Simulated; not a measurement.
# Te2Zn2, HSE06: a self-consistent calculation at fixed positions

Program: an electronic-structure code (development build), plane waves with its own PAW datasets. The cell is strained, with displaced atoms. It was generated, and needn't be a real material.

## Input

Lengths are in Å, energies in eV and positions fractional. Keys for the starting density, mixing and convergence are left out.

```yaml
crystal:
  lattice:
    - [-3.150738, -0.006628, 3.116606]
    - [3.159787, 0.008702, 3.125656]
    - [0.015329, 6.213333, 0.002074]
  atoms:
    - { symbol: Te, position: [0.007707, 0.124696, 0.96356] }
    - { symbol: Te, position: [0.466109, 0.472051, 0.47835] }
    - { symbol: Zn, position: [0.116162, 0.013157, 0.526716] }
    - { symbol: Zn, position: [0.471107, 0.481809, 0.960247] }
kpoints:
  mp_grid: { grid: [3, 3, 2], shift: [0, 0, 0] }
magnetization:
  spin_polarized: false
scf:
  occupations: { method: gaussian, width: 0.1748 }
hamiltonian:
  pseudopotentials: { kind: paw }
  xc: hse06
basis:
  ecutwfc: 420
```

## Result

The hybrid ran on the mesh above. Its free energy and density were then corrected to a 4×4×3 mesh, by adding the change that a PBE run showed between the two meshes.

- Free energy: -20607.0807 eV per cell, -5151.7702 eV per atom (its zero depends on the PAW datasets)
- Valence electrons: 56
- k-points at the start of the run: 10
- Spin: not polarised

Electrons near each atom are the smooth valence density's integral over a sphere (radii in Å: Te 1.40, Zn 1.40). The spheres may overlap, only waves up to 11 Å⁻¹ are summed, and the values aren't ionic charges.

| Atom | Electrons |
|---|---|
| Te 1 | 14.11 |
| Te 2 | 14.11 |
| Zn 3 | 10.93 |
| Zn 4 | 10.88 |

Long-wave Fourier components of the smooth valence density, as the integral over the cell of the density times exp(-iG·r), in electrons:

| h k l | d, Å | Re | Im |
|---|---|---|---|
| 0 0 1 | 6.213 | -0.43 | 5.74 |
| 0 1 0 | 4.444 | -3.42 | -12.8 |
| 1 0 0 | 4.431 | -2.04 | -11.6 |
| 0 1 1 | 3.621 | 2.25 | -3.43 |
| 1 0 -1 | 3.613 | 4.44 | 3.38 |
| 0 1 -1 | 3.608 | -1.60 | -8.36 |
| 1 0 1 | 3.603 | 6.90 | 9.05 |
| 1 -1 0 | 3.155 | 32.4 | 2.22 |
| 1 1 0 | 3.121 | 29.5 | -7.20 |
| 0 0 2 | 3.107 | 33.4 | 8.08 |
| 1 -1 -1 | 2.819 | -0.24 | 7.34 |
| 1 -1 1 | 2.808 | -1.50 | 14.2 |
| 1 1 1 | 2.790 | 2.08 | 1.71 |
| 1 1 -1 | 2.788 | -2.56 | -4.53 |

This state isn't known to be the ground state.
